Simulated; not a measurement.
# SnRb2I6, r2SCAN: a self-consistent calculation at fixed positions

Program: an electronic-structure code (development build), plane waves with its own PAW datasets. The cell matches entry 1010052 of the Crystallography Open Database, at 1.028 times its volume per atom.

## Input

Lengths are in Å, energies in eV and positions fractional. Keys for the starting density, mixing and convergence are left out.

```yaml
crystal:
  lattice:
    - [0.0, 5.853039, 5.853039]
    - [5.853039, 0.0, 5.853039]
    - [5.853039, 5.853039, 0.0]
  atoms:
    - { symbol: Sn, position: [0.0, 0.0, 0.0] }
    - { symbol: Rb, position: [0.25, 0.25, 0.25] }
    - { symbol: Rb, position: [0.75, 0.75, 0.75] }
    - { symbol: I, position: [0.755, 0.245, 0.245] }
    - { symbol: I, position: [0.245, 0.755, 0.245] }
    - { symbol: I, position: [0.245, 0.755, 0.755] }
    - { symbol: I, position: [0.755, 0.245, 0.755] }
    - { symbol: I, position: [0.245, 0.245, 0.755] }
    - { symbol: I, position: [0.755, 0.755, 0.245] }
kpoints:
  mp_grid: { grid: [3, 3, 3], shift: [0.0, 0.0, 0.0] }
magnetization:
  spin_polarized: false
scf:
  occupations: { method: fermi_dirac, width: 0.0107 }
  lower_state_search: "off"
hamiltonian:
  pseudopotentials: { kind: paw }
  xc: r2scan
basis:
  ecutwfc: 500
```

## Result

- Free energy: -57771.8558 eV per cell, -6419.0951 eV per atom (its zero depends on the PAW datasets)
- Energy extrapolated to zero smearing: -57771.8558 eV per cell
- Valence electrons: 134
- k-points at the start of the run: 4
- Spin: not polarised

Electrons near each atom are the smooth valence density's integral over a sphere (radii in Å: Sn 1.40, Rb 1.40, I 1.40). The spheres may overlap, only waves up to 11 Å⁻¹ are summed, and the values aren't ionic charges.

| Atom | Electrons |
|---|---|
| Sn 1 | 12.05 |
| Rb 2 | 7.42 |
| Rb 3 | 7.42 |
| I 4 | 15.10 |
| I 5 | 15.10 |
| I 6 | 15.10 |
| I 7 | 15.10 |
| I 8 | 15.10 |
| I 9 | 15.10 |

Long-wave Fourier components of the smooth valence density, as its integral over the cell times exp(-iG·r), in electrons:

| h k l | d, Å | Re | Im |
|---|---|---|---|
| 0 0 1 | 6.758 | 15.0 | 0.00 |
| 0 1 0 | 6.758 | 15.0 | 0.00 |
| 1 0 0 | 6.758 | 15.0 | 0.00 |
| 1 1 1 | 6.758 | 15.0 | 0.00 |
| 0 1 1 | 5.853 | 26.9 | 0.00 |
| 1 0 1 | 5.853 | 26.9 | 0.00 |
| 1 1 0 | 5.853 | 26.9 | 0.00 |
| 0 1 -1 | 4.139 | -4.06 | 0.00 |
| 1 0 -1 | 4.139 | -4.06 | 0.00 |
| 1 1 2 | 4.139 | -4.06 | 0.00 |
| 1 2 1 | 4.139 | -4.06 | 0.00 |
| 1 -1 0 | 4.139 | -4.06 | 0.00 |
| 2 1 1 | 4.139 | -4.06 | 0.00 |
| 0 1 2 | 3.530 | 8.39 | 0.00 |

This state isn't known to be the ground state.
